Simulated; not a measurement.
# Au2F12Ca, PBE: a self-consistent calculation at fixed positions

Program: an electronic-structure code (development build), plane waves with its own PAW datasets. The cell is strained, with displaced atoms. It was generated, and needn't be a real material.

## Input

Lengths are in Å, energies in eV and positions fractional. Keys for the starting density, mixing and convergence are left out.

```yaml
crystal:
  lattice:
    - [4.972233, -0.003416, -0.115395]
    - [-0.003416, 5.146541, 0.04603]
    - [-0.193773, 0.077294, 8.5327]
  atoms:
    - { symbol: Au, position: [0.003977, 0.503022, 0.282343] }
    - { symbol: Au, position: [0.542382, 0.007704, 0.709155] }
    - { symbol: F, position: [0.252344, 0.738466, 0.299477] }
    - { symbol: F, position: [0.724913, 0.766093, 0.687903] }
    - { symbol: F, position: [0.722787, 0.229637, 0.287614] }
    - { symbol: F, position: [0.219879, 0.273357, 0.720293] }
    - { symbol: F, position: [0.04923, 0.518096, 0.041965] }
    - { symbol: F, position: [0.507047, 0.010576, 0.951793] }
    - { symbol: F, position: [0.955549, 0.52878, 0.511452] }
    - { symbol: F, position: [0.507114, 0.002621, 0.478977] }
    - { symbol: Ca, position: [0.068864, 0.976399, 0.992075] }
    - { symbol: F, position: [0.243699, 0.236558, 0.288906] }
    - { symbol: F, position: [0.231765, 0.727014, 0.714669] }
    - { symbol: F, position: [0.733589, 0.737487, 0.286473] }
    - { symbol: F, position: [0.769599, 0.253025, 0.722551] }
kpoints:
  mp_grid: { grid: [4, 4, 2], shift: [0.0, 0.0, 0.5] }
magnetization:
  spin_polarized: false
scf:
  occupations: { method: fermi_dirac }
  lower_state_search: "off"
hamiltonian:
  pseudopotentials: { kind: paw }
  xc: pbe
basis:
  ecutwfc: 420
```

## Result

- Free energy: -37796.2779 eV per cell, -2519.7519 eV per atom (its zero depends on the PAW datasets)
- Energy extrapolated to zero smearing: -37796.2531 eV per cell
- Valence electrons: 132
- k-points at the start of the run: 16
- Spin: not polarised

Electrons near each atom are the smooth valence density's integral over a sphere (radii in Å: Au 1.40, F 0.96, Ca 1.40). The spheres may overlap, only waves up to 11 Å⁻¹ are summed, and the values aren't ionic charges.

| Atom | Electrons |
|---|---|
| Au 1 | 19.21 |
| Au 2 | 19.91 |
| F 3 | 6.83 |
| F 4 | 7.17 |
| F 5 | 6.64 |
| F 6 | 6.62 |
| F 7 | 6.65 |
| F 8 | 6.67 |
| F 9 | 6.56 |
| F 10 | 6.57 |
| Ca 11 | 8.23 |
| F 12 | 6.75 |
| F 13 | 6.60 |
| F 14 | 6.75 |
| F 15 | 6.87 |

Long-wave Fourier components of the smooth valence density, as its integral over the cell times exp(-iG·r), in electrons:

| h k l | d, Å | Re | Im |
|---|---|---|---|
| 0 0 1 | 8.525 | -13.2 | 0.04 |
| 0 1 0 | 5.146 | 6.54 | 1.93 |
| 1 0 0 | 4.968 | 6.82 | 0.57 |
| 0 1 1 | 4.441 | 7.64 | 27.7 |
| 1 0 -1 | 4.381 | 11.0 | 18.5 |
| 0 1 -1 | 4.371 | 4.62 | -30.3 |
| 0 0 2 | 4.262 | -39.3 | 1.22 |
| 1 0 1 | 4.209 | 3.15 | -33.3 |
| 1 -1 0 | 3.576 | -43.3 | 2.31 |
| 1 1 0 | 3.573 | -42.2 | 6.02 |
| 1 -1 -1 | 3.352 | 15.4 | -1.73 |
| 1 1 -1 | 3.320 | 14.8 | -1.05 |
| 0 1 2 | 3.312 | 9.15 | 2.73 |
| 1 0 -2 | 3.311 | 0.64 | -5.93 |

This state isn't known to be the ground state.
